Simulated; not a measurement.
# NBiCa3, PBE: a self-consistent calculation at fixed positions

Program: an electronic-structure code (development build), plane waves with its own PAW datasets. The cell is a slab in vacuum. It was generated, and needn't be a real material.

## Input

Lengths are in Å, energies in eV and positions fractional. Keys for the starting density, mixing and convergence are left out.

```yaml
crystal:
  lattice:
    - [4.881379, 0.0, 0.0]
    - [0.078254, -4.961454, 0.0]
    - [0.0, 0.0, 19.50426757]
  atoms:
    - { symbol: "N", position: [0.517209, 0.47329, 0.43520277] }
    - { symbol: Bi, position: [0.981162, 0.990822, 0.56479723] }
    - { symbol: Ca, position: [0.512859, 0.982467, 0.43732878] }
    - { symbol: Ca, position: [0.033166, 0.48751, 0.43963315] }
    - { symbol: Ca, position: [0.487559, 0.483473, 0.56055825] }
kpoints:
  mp_grid: { grid: [4, 4, 1], shift: [0.5, 0.0, 0.0] }
magnetization:
  spin_polarized: false
scf:
  occupations: { method: fermi_dirac }
hamiltonian:
  pseudopotentials: { kind: paw }
  xc: pbe
basis:
  ecutwfc: 420
efield:
  axis: 3
  dipole_correction: true
  amplitude: -0.178
```

## Result

- Free energy: -18233.9793 eV per cell, -3646.7959 eV per atom (its zero depends on the PAW datasets)
- Energy extrapolated to zero smearing: -18233.9755 eV per cell
- Valence electrons: 50
- k-points at the start of the run: 8
- Spin: not polarised

Electrons near each atom are the smooth valence density's integral over a sphere (radii in Å: N 1.02, Bi 1.40, Ca 1.40). The spheres may overlap, only waves up to 11 Å⁻¹ are summed, and the values aren't ionic charges.

| Atom | Electrons |
|---|---|
| N 1 | 4.66 |
| Bi 2 | 12.91 |
| Ca 3 | 8.48 |
| Ca 4 | 8.52 |
| Ca 5 | 8.42 |

Long-wave Fourier components of the smooth valence density, as its integral over the cell times exp(-iG·r), in electrons:

| h k l | d, Å | Re | Im |
|---|---|---|---|
| 0 0 1 | 19.504 | -45.4 | 0.19 |
| 0 0 2 | 9.752 | 33.1 | -0.14 |
| 0 0 3 | 6.501 | -16.7 | -0.22 |
| 0 1 0 | 4.962 | -0.54 | -0.67 |
| 1 0 0 | 4.881 | -0.80 | 0.33 |
| 0 0 4 | 4.876 | 0.12 | 0.74 |
| 0 1 1 | 4.808 | 0.43 | 4.32 |
| 0 1 -1 | 4.808 | 0.86 | -3.09 |
| 1 0 1 | 4.735 | 0.35 | 3.61 |
| 1 0 -1 | 4.735 | 1.24 | -4.16 |
| 0 1 2 | 4.422 | -0.50 | -6.84 |
| 0 1 -2 | 4.422 | -1.22 | 5.89 |
| 1 0 2 | 4.365 | 0.04 | -6.50 |
| 1 0 -2 | 4.365 | -1.53 | 6.77 |

This state isn't known to be the ground state.
